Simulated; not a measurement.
# F6CdPt, PBE: a self-consistent calculation at fixed positions

Program: an electronic-structure code (development build), plane waves with its own PAW datasets. The cell is disordered. It was generated, and needn't be a real material.

## Input

Lengths are in Å, energies in eV and positions fractional. Keys for the starting density, mixing and convergence are left out.

```yaml
crystal:
  lattice:
    - [5.118829, -1.096669, -0.137121]
    - [0.080883, 4.516735, 0.262559]
    - [-0.821757, -0.147026, 5.024361]
  atoms:
    - { symbol: F, position: [0.382211, 0.725772, 0.771882] }
    - { symbol: F, position: [0.965572, 0.354497, 0.702238] }
    - { symbol: F, position: [0.25925, 0.06647, 0.531871] }
    - { symbol: F, position: [0.306791, 0.206628, 0.910324] }
    - { symbol: F, position: [0.596571, 0.412968, 0.719079] }
    - { symbol: F, position: [0.813885, 0.972075, 0.884751] }
    - { symbol: Cd, position: [0.654821, 0.876354, 0.359687] }
    - { symbol: Pt, position: [0.06497, 0.469488, 0.216238] }
kpoints:
  mp_grid: { grid: [4, 4, 4], shift: [0.5, 0.0, 0.5] }
magnetization:
  spin_polarized: false
scf:
  occupations: { method: fermi_dirac }
  lower_state_search: "off"
hamiltonian:
  pseudopotentials: { kind: paw }
  xc: pbe
basis:
  ecutwfc: 420
```

## Result

- Free energy: -25609.6748 eV per cell, -3201.2093 eV per atom (its zero depends on the PAW datasets)
- Energy extrapolated to zero smearing: -25609.4856 eV per cell
- Valence electrons: 80
- k-points at the start of the run: 32
- Spin: not polarised

Electrons near each atom are the smooth valence density's integral over a sphere (radii in Å: F 0.96, Cd 1.40, Pt 1.40). The spheres may overlap, only waves up to 11 Å⁻¹ are summed, and the values aren't ionic charges.

| Atom | Electrons |
|---|---|
| F 1 | 6.44 |
| F 2 | 6.45 |
| F 3 | 6.47 |
| F 4 | 6.44 |
| F 5 | 6.42 |
| F 6 | 6.49 |
| Cd 7 | 18.21 |
| Pt 8 | 16.25 |

Long-wave Fourier components of the smooth valence density, as the integral over the cell of the density times exp(-iG·r), in electrons:

| h k l | d, Å | Re | Im |
|---|---|---|---|
| 1 0 0 | 5.058 | 0.17 | 2.29 |
| 0 0 1 | 5.012 | -5.85 | 0.41 |
| 0 1 0 | 4.440 | 1.42 | -0.70 |
| 1 0 -1 | 3.922 | 2.28 | 2.87 |
| 1 -1 0 | 3.708 | -3.02 | 21.1 |
| 0 1 -1 | 3.338 | -16.3 | -5.89 |
| 0 1 1 | 3.309 | 3.18 | -5.61 |
| 1 0 1 | 3.283 | 10.7 | -12.2 |
| 1 -1 -1 | 3.170 | -12.4 | -8.04 |
| 1 1 0 | 3.059 | -23.2 | -2.70 |
| 1 -1 1 | 2.821 | 13.3 | 5.49 |
| 1 1 -1 | 2.752 | -4.26 | -14.9 |
| 2 0 0 | 2.529 | -3.52 | -8.03 |
| 0 0 2 | 2.506 | -16.3 | 11.9 |

This state isn't known to be the ground state.
